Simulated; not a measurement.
# O8W2BeLi2, r2SCAN: a self-consistent calculation at fixed positions

Program: an electronic-structure code (development build), plane waves with its own PAW datasets. The cell is a known structure type with other elements put in, then strained and with its atoms displaced. It was generated, and needn't be a real material.

## Input

Lengths are in Å, energies in eV and positions fractional. Keys for the starting density, mixing and convergence are left out.

```yaml
crystal:
  lattice:
    - [4.993978, -0.037426, 0.024665]
    - [2.206599, 4.878476, 0.020255]
    - [0.426886, 1.90206, 5.493826]
  atoms:
    - { symbol: O, position: [0.278968, 0.268249, 0.093872] }
    - { symbol: O, position: [0.712622, 0.736454, 0.900434] }
    - { symbol: W, position: [0.252137, 0.978723, 0.33416] }
    - { symbol: W, position: [0.738894, 0.036093, 0.660355] }
    - { symbol: Be, position: [0.498097, 0.49026, 0.001375] }
    - { symbol: O, position: [0.867566, 0.209706, 0.362062] }
    - { symbol: O, position: [0.149369, 0.779774, 0.644794] }
    - { symbol: Li, position: [0.943078, 0.567729, 0.239633] }
    - { symbol: Li, position: [0.062363, 0.420372, 0.77005] }
    - { symbol: O, position: [0.228222, 0.761328, 0.171385] }
    - { symbol: O, position: [0.757193, 0.249932, 0.831791] }
    - { symbol: O, position: [0.652937, 0.79623, 0.449651] }
    - { symbol: O, position: [0.334906, 0.211029, 0.566014] }
kpoints:
  mp_grid: { grid: [4, 4, 4], shift: [0.0, 0.0, 0.0] }
magnetization:
  spin_polarized: false
scf:
  occupations: { method: gaussian, width: 0.0433 }
  lower_state_search: "off"
hamiltonian:
  pseudopotentials: { kind: paw }
  xc: r2scan
basis:
  ecutwfc: 500
```

## Result

- Free energy: -25855.2804 eV per cell, -1988.8677 eV per atom (its zero depends on the PAW datasets)
- Energy extrapolated to zero smearing: -25855.2804 eV per cell
- Valence electrons: 84
- k-points at the start of the run: 36
- Spin: not polarised

Electrons near each atom are the smooth valence density's integral over a sphere (radii in Å: O 0.95, W 1.40, Be 1.31, Li 1.40). The spheres may overlap, only waves up to 11 Å⁻¹ are summed, and the values aren't ionic charges.

| Atom | Electrons |
|---|---|
| O 1 | 5.91 |
| O 2 | 5.84 |
| W 3 | 14.09 |
| W 4 | 13.84 |
| Be 5 | 1.78 |
| O 6 | 5.98 |
| O 7 | 5.87 |
| Li 8 | 3.36 |
| Li 9 | 3.49 |
| O 10 | 5.82 |
| O 11 | 5.82 |
| O 12 | 5.78 |
| O 13 | 5.79 |

Long-wave Fourier components of the smooth valence density, as its integral over the cell times exp(-iG·r), in electrons:

| h k l | d, Å | Re | Im |
|---|---|---|---|
| 0 0 1 | 5.488 | -12.7 | 0.61 |
| 0 1 0 | 4.621 | 19.2 | -1.04 |
| 1 0 0 | 4.555 | 2.17 | -0.74 |
| 0 1 1 | 4.302 | -11.9 | -0.50 |
| 1 1 0 | 4.203 | -1.28 | -0.42 |
| 1 1 1 | 3.799 | -17.6 | 0.02 |
| 1 0 -1 | 3.628 | 18.2 | 1.20 |
| 1 0 1 | 3.393 | -17.3 | -1.51 |
| 0 1 -1 | 3.071 | -15.1 | 0.69 |
| 1 1 -1 | 3.010 | 12.9 | 0.30 |
| 0 1 2 | 2.799 | -2.09 | -0.18 |
| 0 0 2 | 2.744 | -6.20 | -0.32 |
| 1 -1 0 | 2.738 | -4.45 | 0.37 |
| 1 -1 -1 | 2.720 | 9.55 | -0.18 |

This state isn't known to be the ground state.
